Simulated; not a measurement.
# Nd2Mn2Si2, PBEsol: a self-consistent calculation at fixed positions

Program: an electronic-structure code (development build), plane waves with its own PAW datasets. The cell is a known structure type with other elements put in, at an estimated volume. It was generated, and needn't be a real material.

## Input

Lengths are in Å, energies in eV and positions fractional. Keys for the starting density, mixing and convergence are left out.

```yaml
crystal:
  lattice:
    - [4.24233748, 0.0, 0.0]
    - [-2.12116824, 3.67397432, 0.0]
    - [0.0, 0.0, 7.88208103]
  atoms:
    - { symbol: Nd, position: [0.0, 0.0, 0.0] }
    - { symbol: Nd, position: [0.0, 0.0, 0.5] }
    - { symbol: Mn, position: [0.3333, 0.6667, 0.25] }
    - { symbol: Mn, position: [0.6666, 0.3333, 0.75] }
    - { symbol: Si, position: [0.3333, 0.6667, 0.75] }
    - { symbol: Si, position: [0.6666, 0.3333, 0.25] }
kpoints:
  mp_grid: { grid: [5, 5, 3], shift: [0.0, 0.0, 0.0] }
magnetization:
  spin_polarized: false
scf:
  occupations: { method: fermi_dirac, width: 0.0612 }
  lower_state_search: "off"
hamiltonian:
  pseudopotentials: { kind: paw }
  xc: pbesol
basis:
  ecutwfc: 420
```

## Result

- Free energy: -23450.1288 eV per cell, -3908.3548 eV per atom (its zero depends on the PAW datasets)
- Energy extrapolated to zero smearing: -23449.9004 eV per cell
- Valence electrons: 66
- k-points at the start of the run: 18
- Spin: not polarised

Electrons near each atom are the smooth valence density's integral over a sphere (radii in Å: Nd 1.40, Mn 1.40, Si 1.40). The spheres may overlap, only waves up to 11 Å⁻¹ are summed, and the values aren't ionic charges.

| Atom | Electrons |
|---|---|
| Nd 1 | 11.53 |
| Nd 2 | 11.53 |
| Mn 3 | 14.53 |
| Mn 4 | 14.53 |
| Si 5 | 3.41 |
| Si 6 | 3.41 |

Long-wave Fourier components of the smooth valence density, as the integral over the cell of the density times exp(-iG·r), in electrons:

| h k l | d, Å | Re | Im |
|---|---|---|---|
| 0 0 2 | 3.941 | -10.6 | 0.00 |
| 0 1 0 | 3.674 | 3.00 | 0.00 |
| 1 -1 0 | 3.674 | 2.99 | 0.00 |
| 1 0 0 | 3.674 | 2.99 | 0.00 |
| 0 1 1 | 3.330 | 16.7 | 0.00 |
| 0 1 -1 | 3.330 | -16.7 | 0.00 |
| 1 0 1 | 3.330 | -16.7 | -0.01 |
| 1 0 -1 | 3.330 | 16.7 | 0.01 |
| 1 -1 1 | 3.330 | 16.7 | 0.01 |
| 1 -1 -1 | 3.330 | -16.7 | -0.01 |
| 0 1 2 | 2.687 | 21.5 | 0.00 |
| 0 1 -2 | 2.687 | 21.5 | 0.00 |
| 1 0 2 | 2.687 | 21.5 | 0.00 |
| 1 0 -2 | 2.687 | 21.5 | 0.00 |

This state isn't known to be the ground state. Spin polarisation was switched off, and a magnetic state may lie much lower.
